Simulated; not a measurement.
# Ba2Ti2O6, PBE +U: a self-consistent calculation at fixed positions

Program: an electronic-structure code (development build), plane waves with its own PAW datasets. The cell matches entry 9014645 of the Crystallography Open Database, at 1.040 times its volume per atom.

## Input

Lengths are in Å, energies in eV and positions fractional. Keys for the starting density, mixing and convergence are left out.

```yaml
crystal:
  lattice:
    - [-4.03857831, -2.87468142, 2.88304129]
    - [0.0, 0.0, 5.76608258]
    - [-4.03857831, 2.87468142, 2.88304129]
  atoms:
    - { symbol: Ba, position: [0.0, 0.0, 0.0] }
    - { symbol: Ba, position: [0.5, 0.5, 0.5] }
    - { symbol: Ti, position: [0.25, 0.2624, 0.25] }
    - { symbol: Ti, position: [0.75, 0.7624, 0.75] }
    - { symbol: O, position: [0.0, 0.4874, 0.0] }
    - { symbol: O, position: [0.5, 0.9874, 0.5] }
    - { symbol: O, position: [0.4933, 0.49854, 0.0067] }
    - { symbol: O, position: [0.9933, 0.99854, 0.5067] }
    - { symbol: O, position: [0.0067, 0.49854, 0.4933] }
    - { symbol: O, position: [0.5067, 0.99854, 0.9933] }
kpoints:
  mp_grid: { grid: [4, 4, 4], shift: [0.5, 0.0, 0.5] }
magnetization:
  spin_polarized: false
scf:
  occupations: { method: fermi_dirac }
hamiltonian:
  pseudopotentials: { kind: paw }
  xc: pbe
  hubbard: { projectors: atomic, sites: [{ species: Ti, l: d, u_eff: 4.46 }] }
basis:
  ecutwfc: 420
```

## Result

- Free energy: -20309.0755 eV per cell, -2030.9075 eV per atom (its zero depends on the PAW datasets)
- Energy extrapolated to zero smearing: -20309.0755 eV per cell
- Valence electrons: 80
- k-points at the start of the run: 17
- Spin: not polarised

Electrons near each atom are the smooth valence density's integral over a sphere (radii in Å: Ba 1.40, Ti 1.40, O 0.95). The spheres may overlap, only waves up to 11 Å⁻¹ are summed, and the values aren't ionic charges.

| Atom | Electrons |
|---|---|
| Ba 1 | 7.42 |
| Ba 2 | 7.42 |
| Ti 3 | 11.45 |
| Ti 4 | 11.45 |
| O 5 | 5.69 |
| O 6 | 5.69 |
| O 7 | 5.69 |
| O 8 | 5.69 |
| O 9 | 5.69 |
| O 10 | 5.69 |

Eigenvalues of the Hubbard occupation matrices (for one spin):

- Ti 3 3d: 0.28 0.28 0.28 0.47 0.47
- Ti 4 3d: 0.28 0.28 0.28 0.47 0.47

Long-wave Fourier components of the smooth valence density, as its integral over the cell times exp(-iG·r), in electrons:

| h k l | d, Å | Re | Im |
|---|---|---|---|
| 0 1 1 | 4.071 | -16.9 | 1.43 |
| 1 1 0 | 4.071 | -16.9 | 1.43 |
| 1 0 1 | 4.039 | -17.0 | 0.00 |
| 1 2 1 | 2.883 | 11.0 | -1.13 |
| 1 0 -1 | 2.875 | 11.3 | 0.00 |
| 0 1 -1 | 2.867 | 11.2 | -2.54 |
| 1 1 2 | 2.867 | 11.2 | -2.54 |
| 1 -1 0 | 2.867 | 11.2 | 2.54 |
| 2 1 1 | 2.867 | 11.2 | -2.54 |
| 0 2 0 | 2.346 | 14.6 | 3.27 |
| 2 2 2 | 2.346 | 14.6 | 3.27 |
| 0 0 2 | 2.342 | 14.4 | 0.00 |
| 2 0 0 | 2.342 | 14.4 | 0.00 |
| 0 2 2 | 2.036 | 30.2 | -0.27 |

This state isn't known to be the ground state.
